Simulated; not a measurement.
# Cl, a composed functional: a self-consistent calculation at fixed positions

Program: an electronic-structure code (development build), plane waves with its own PAW datasets. The cell is a known structure type with other elements put in, at an estimated volume. It was generated, and needn't be a real material.

## Input

Lengths are in Å, energies in eV and positions fractional. Keys for the starting density, mixing and convergence are left out.

```yaml
crystal:
  lattice:
    - [0.0, 2.392623, 2.392623]
    - [2.392623, 0.0, 2.392623]
    - [2.392623, 2.392623, 0.0]
  atoms:
    - { symbol: Cl, position: [0.0, 0.0, 0.0] }
kpoints:
  mp_grid: { grid: [6, 6, 6], shift: [0.0, 0.0, 0.0] }
magnetization:
  spin_polarized: false
scf:
  occupations: { method: methfessel_paxton, width: 0.0458 }
  lower_state_search: "off"
hamiltonian:
  pseudopotentials: { kind: paw }
  xc: { exchange: rpw86, correlation: none }
basis:
  ecutwfc: 420
```

## Result

- Free energy: -1076.1787 eV per cell, -1076.1787 eV per atom (its zero depends on the PAW datasets)
- Energy extrapolated to zero smearing: -1076.1783 eV per cell
- Valence electrons: 7
- k-points at the start of the run: 16
- Spin: not polarised

Electrons near each atom are the smooth valence density's integral over a sphere (radii in Å: Cl 1.28). The spheres may overlap, only waves up to 11 Å⁻¹ are summed, and the values aren't ionic charges.

| Atom | Electrons |
|---|---|
| Cl 1 | 5.81 |

Long-wave Fourier components of the smooth valence density, as its integral over the cell times exp(-iG·r), in electrons:

| h k l | d, Å | Re | Im |
|---|---|---|---|
| 0 0 1 | 2.763 | 2.97 | 0.00 |
| 0 1 0 | 2.763 | 2.97 | 0.00 |
| 1 0 0 | 2.763 | 2.97 | 0.00 |
| 1 1 1 | 2.763 | 2.97 | 0.00 |
| 0 1 1 | 2.393 | 2.25 | 0.00 |
| 1 0 1 | 2.393 | 2.25 | 0.00 |
| 1 1 0 | 2.393 | 2.25 | 0.00 |
| 1 2 1 | 1.692 | 0.67 | 0.00 |
| 2 1 1 | 1.692 | 0.67 | 0.00 |
| 0 1 -1 | 1.692 | 0.67 | 0.00 |
| 1 0 -1 | 1.692 | 0.67 | 0.00 |
| 1 1 2 | 1.692 | 0.67 | 0.00 |
| 1 -1 0 | 1.692 | 0.67 | 0.00 |
| 0 1 2 | 1.443 | 0.17 | 0.00 |

This state isn't known to be the ground state.
